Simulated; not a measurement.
# TiCl4Tl2, PBE with spin-orbit coupling: a self-consistent calculation at fixed positions

Program: an electronic-structure code (development build), plane waves with its own PAW datasets. The cell is a known structure type with other elements put in, at an estimated volume. It was generated, and needn't be a real material.

## Input

Lengths are in Å, energies in eV and positions fractional. Keys for the starting density, mixing and convergence are left out.

```yaml
crystal:
  lattice:
    - [7.1017147, 0.0, 0.0]
    - [0.0, 7.1017147, 0.0]
    - [0.0, 0.0, 4.24536449]
  atoms:
    - { symbol: Ti, position: [0.0, 0.0, 0.0], spin: 1, spin_axis: [0.52648, -0.84367, 0.10507] }
    - { symbol: Cl, position: [0.2278, 0.2278, 0.0] }
    - { symbol: Cl, position: [0.7722, 0.2278, 0.0] }
    - { symbol: Cl, position: [0.7722, 0.7722, 0.0] }
    - { symbol: Cl, position: [0.2278, 0.7722, 0.0] }
    - { symbol: Tl, position: [0.0, 0.5, 0.5] }
    - { symbol: Tl, position: [0.5, 0.0, 0.5] }
kpoints:
  mp_grid: { grid: [3, 3, 4], shift: [0.5, 0.5, 0.0] }
magnetization:
  noncollinear: true
  spin_orbit: true
scf:
  occupations: { method: gaussian, width: 0.0233 }
hamiltonian:
  pseudopotentials: { kind: paw_fr }
  xc: pbe
basis:
  ecutwfc: 420
```

## Result

- Free energy: -29784.7401 eV per cell, -4254.9629 eV per atom (its zero depends on the PAW datasets)
- Energy extrapolated to zero smearing: -29784.7397 eV per cell
- Valence electrons: 66
- k-points at the start of the run: 19
- Spin: spinor wavefunctions
- Total spin moment of the cell: about (0.0, 0.0, 0.9) μB

Electrons near each atom are the smooth valence density's integral over a sphere (radii in Å: Ti 1.40, Cl 1.28, Tl 1.40). The spheres may overlap, only waves up to 11 Å⁻¹ are summed, and the values aren't ionic charges. The spin moments are the program's own, under a smooth weight round each atom that overlaps its neighbours', so an atom can show some of a neighbour's spin and they needn't add up to the total.

| Atom | Electrons | Spin moment (x, y, z), μB |
|---|---|---|
| Ti 1 | 11.11 | 0.01, 0.00, 0.57 |
| Cl 2 | 6.26 | 0.00, 0.00, 0.01 |
| Cl 3 | 6.26 | 0.00, 0.00, 0.01 |
| Cl 4 | 6.26 | 0.00, 0.00, 0.01 |
| Cl 5 | 6.26 | 0.00, 0.00, 0.01 |
| Tl 6 | 11.13 | 0.00, 0.00, 0.01 |
| Tl 7 | 11.12 | 0.00, 0.00, 0.00 |

Long-wave Fourier components of the smooth valence density, as its integral over the cell times exp(-iG·r), in electrons:

| h k l | d, Å | Re | Im |
|---|---|---|---|
| 0 1 0 | 7.102 | 14.2 | 0.00 |
| 1 0 0 | 7.102 | 14.2 | 0.00 |
| 1 1 0 | 5.022 | -9.90 | 0.00 |
| 1 -1 0 | 5.022 | -9.90 | 0.00 |
| 0 0 1 | 4.245 | 10.7 | 0.00 |
| 0 1 1 | 3.644 | 10.7 | 0.00 |
| 0 1 -1 | 3.644 | 10.7 | 0.00 |
| 1 0 1 | 3.644 | 10.7 | 0.00 |
| 1 0 -1 | 3.644 | 10.7 | 0.00 |
| 0 2 0 | 3.551 | 7.80 | 0.00 |
| 2 0 0 | 3.551 | 7.71 | 0.00 |
| 1 1 1 | 3.242 | 22.9 | 0.00 |
| 1 1 -1 | 3.242 | 22.9 | 0.00 |
| 1 -1 1 | 3.242 | 22.9 | 0.00 |

This state isn't known to be the ground state.
